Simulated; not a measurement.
# Pt3La3Mg3, a composed functional: a self-consistent calculation at fixed positions

Program: an electronic-structure code (development build), plane waves with its own PAW datasets. The cell is a known structure type with other elements put in, at an estimated volume. It was generated, and needn't be a real material.

## Input

Lengths are in Å, energies in eV and positions fractional. Keys for the starting density, mixing and convergence are left out.

```yaml
crystal:
  lattice:
    - [7.540608, 0.0, 0.0]
    - [-3.770304, 6.530363, 0.0]
    - [0.0, 0.0, 4.132943]
  atoms:
    - { symbol: Pt, position: [0.0, 0.0, 0.0] }
    - { symbol: La, position: [0.41444, 0.0, 0.0] }
    - { symbol: La, position: [0.58556, 0.58556, 0.0] }
    - { symbol: La, position: [0.0, 0.41444, 0.0] }
    - { symbol: Mg, position: [0.7612, 0.0, 0.5] }
    - { symbol: Mg, position: [0.2388, 0.2388, 0.5] }
    - { symbol: Mg, position: [0.0, 0.7612, 0.5] }
    - { symbol: Pt, position: [0.6667, 0.3333, 0.5] }
    - { symbol: Pt, position: [0.3333, 0.6667, 0.5] }
kpoints:
  mp_grid: { grid: [2, 2, 3], shift: [0, 0, 0] }
magnetization:
  spin_polarized: false
scf:
  occupations: { method: gaussian, width: 0.0227 }
hamiltonian:
  pseudopotentials: { kind: paw }
  xc: { exchange: pbe, correlation: pbe, exx: { coeff: 0.167 } }
basis:
  ecutwfc: 420
```

## Result

The hybrid ran on the mesh above. Its free energy and density were then corrected to a 3×3×4 mesh, by adding the change that a PBE run showed between the two meshes.

- Free energy: -62105.1262 eV per cell, -6900.5696 eV per atom (its zero depends on the PAW datasets)
- Valence electrons: 117
- k-points at the start of the run: 6
- Spin: not polarised

Electrons near each atom are the smooth valence density's integral over a sphere (radii in Å: Pt 1.40, La 1.40, Mg 1.40). The spheres may overlap, only waves up to 11 Å⁻¹ are summed, and the values aren't ionic charges.

| Atom | Electrons |
|---|---|
| Pt 1 | 17.10 |
| La 2 | 8.24 |
| La 3 | 8.24 |
| La 4 | 8.24 |
| Mg 5 | 9.09 |
| Mg 6 | 9.09 |
| Mg 7 | 9.09 |
| Pt 8 | 17.06 |
| Pt 9 | 17.06 |

Long-wave Fourier components of the smooth valence density, as the integral over the cell of the density times exp(-iG·r), in electrons:

| h k l | d, Å | Re | Im |
|---|---|---|---|
| 0 1 0 | 6.530 | 4.21 | 0.01 |
| 1 0 0 | 6.530 | 4.21 | 0.01 |
| 1 -1 0 | 6.530 | 4.19 | 0.00 |
| 0 0 1 | 4.133 | -19.5 | 0.00 |
| 1 1 0 | 3.770 | 25.6 | 3.95 |
| 1 -2 0 | 3.770 | 25.6 | 3.96 |
| 2 -1 0 | 3.770 | 25.6 | -3.96 |
| 0 1 1 | 3.492 | 12.6 | -0.01 |
| 0 1 -1 | 3.492 | 12.6 | -0.01 |
| 1 0 1 | 3.492 | 12.6 | -0.01 |
| 1 0 -1 | 3.492 | 12.6 | -0.01 |
| 1 -1 1 | 3.492 | 12.6 | 0.00 |
| 1 -1 -1 | 3.492 | 12.6 | 0.00 |
| 0 2 0 | 3.265 | 1.68 | 0.00 |

This state isn't known to be the ground state.
